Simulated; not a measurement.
# Br12Mo4, a composed functional +U: a self-consistent calculation at fixed positions

Program: an electronic-structure code (development build), plane waves with its own PAW datasets. The cell matches entry 1525597 of the Crystallography Open Database, at 1.047 times its volume per atom.

## Input

Lengths are in Å, energies in eV and positions fractional. Keys for the starting density, mixing and convergence are left out.

```yaml
crystal:
  lattice:
    - [6.69705762, 0.0, 0.0]
    - [0.0, 11.59977092, 0.0]
    - [0.0, 0.0, 6.1537785]
  atoms:
    - { symbol: Br, position: [0.5917, 0.5984, 0.25] }
    - { symbol: Br, position: [0.4083, 0.4016, 0.75] }
    - { symbol: Br, position: [0.5917, 0.9016, 0.25] }
    - { symbol: Br, position: [0.4083, 0.0984, 0.75] }
    - { symbol: Br, position: [0.569, 0.25, 0.25] }
    - { symbol: Br, position: [0.431, 0.75, 0.75] }
    - { symbol: Br, position: [0.9446, 0.25, 0.75] }
    - { symbol: Br, position: [0.0554, 0.75, 0.25] }
    - { symbol: Mo, position: [0.2524, 0.25, 0.0092], spin: 1.4 }
    - { symbol: Mo, position: [0.7476, 0.75, 0.5092], spin: 1.4 }
    - { symbol: Mo, position: [0.2524, 0.25, 0.4908], spin: 1.4 }
    - { symbol: Mo, position: [0.7476, 0.75, 0.9908], spin: 1.4 }
    - { symbol: Br, position: [0.092, 0.4054, 0.25] }
    - { symbol: Br, position: [0.908, 0.5946, 0.75] }
    - { symbol: Br, position: [0.092, 0.0946, 0.25] }
    - { symbol: Br, position: [0.908, 0.9054, 0.75] }
  symmetry: { detect: false, time_reversal: true }
kpoints:
  mp_grid: { grid: [3, 2, 3], shift: [0.5, 0.5, 0.0] }
magnetization:
  spin_polarized: true
scf:
  occupations: { method: fermi_dirac }
hamiltonian:
  pseudopotentials: { kind: paw }
  xc:
    exchange: { pbe: { weight: 1.0, kappa: 0.731, mu: 0.2453 } }
    correlation: { lda: 1.0 }
  hubbard:
    projectors: all-electron-ortho-atomic
    sites: [{ species: Mo, l: d, u_eff: 1.99 }]
basis:
  ecutwfc: 420
```

## Result

- Free energy: -54096.3786 eV per cell, -3381.0237 eV per atom (its zero depends on the PAW datasets)
- Energy extrapolated to zero smearing: -54096.3785 eV per cell
- Valence electrons: 140
- k-points at the start of the run: 9
- Spin: collinear
- Total spin moment of the cell: about 0.0 μB

Electrons near each atom are the smooth valence density's integral over a sphere (radii in Å: Br 1.40, Mo 1.40). The spheres may overlap, only waves up to 11 Å⁻¹ are summed, and the values aren't ionic charges. The spin moments are the program's own, from other spheres that don't overlap.

| Atom | Electrons | Spin moment, μB |
|---|---|---|
| Br 1 | 6.17 | 0.00 |
| Br 2 | 6.17 | 0.00 |
| Br 3 | 6.17 | 0.00 |
| Br 4 | 6.17 | 0.00 |
| Br 5 | 6.16 | 0.00 |
| Br 6 | 6.16 | 0.00 |
| Br 7 | 6.16 | 0.00 |
| Br 8 | 6.16 | 0.00 |
| Mo 9 | 12.51 | -2.00 |
| Mo 10 | 12.51 | -2.00 |
| Mo 11 | 12.51 | 2.00 |
| Mo 12 | 12.51 | 2.00 |
| Br 13 | 6.18 | 0.00 |
| Br 14 | 6.18 | 0.00 |
| Br 15 | 6.18 | 0.00 |
| Br 16 | 6.18 | 0.00 |

Long-wave Fourier components of the smooth valence density, as its integral over the cell times exp(-iG·r), in electrons:

| h k l | d, Å | Re | Im |
|---|---|---|---|
| 1 0 0 | 6.697 | -0.39 | 0.00 |
| 0 2 0 | 5.800 | -52.8 | 0.00 |
| 1 1 0 | 5.800 | -51.5 | 0.00 |
| 1 -1 0 | 5.800 | 51.5 | 0.00 |
| 0 1 1 | 5.436 | -2.18 | 0.00 |
| 0 1 -1 | 5.436 | 2.18 | 0.00 |
| 1 0 1 | 4.531 | -1.71 | 0.00 |
| 1 0 -1 | 4.531 | 1.71 | 0.00 |
| 1 2 0 | 4.384 | 0.99 | 0.00 |
| 1 -2 0 | 4.384 | 0.99 | 0.00 |
| 1 1 1 | 4.221 | -0.52 | 0.00 |
| 1 1 -1 | 4.221 | 0.52 | 0.00 |
| 1 -1 1 | 4.221 | 0.52 | 0.00 |
| 1 -1 -1 | 4.221 | -0.52 | 0.00 |

This state isn't known to be the ground state.
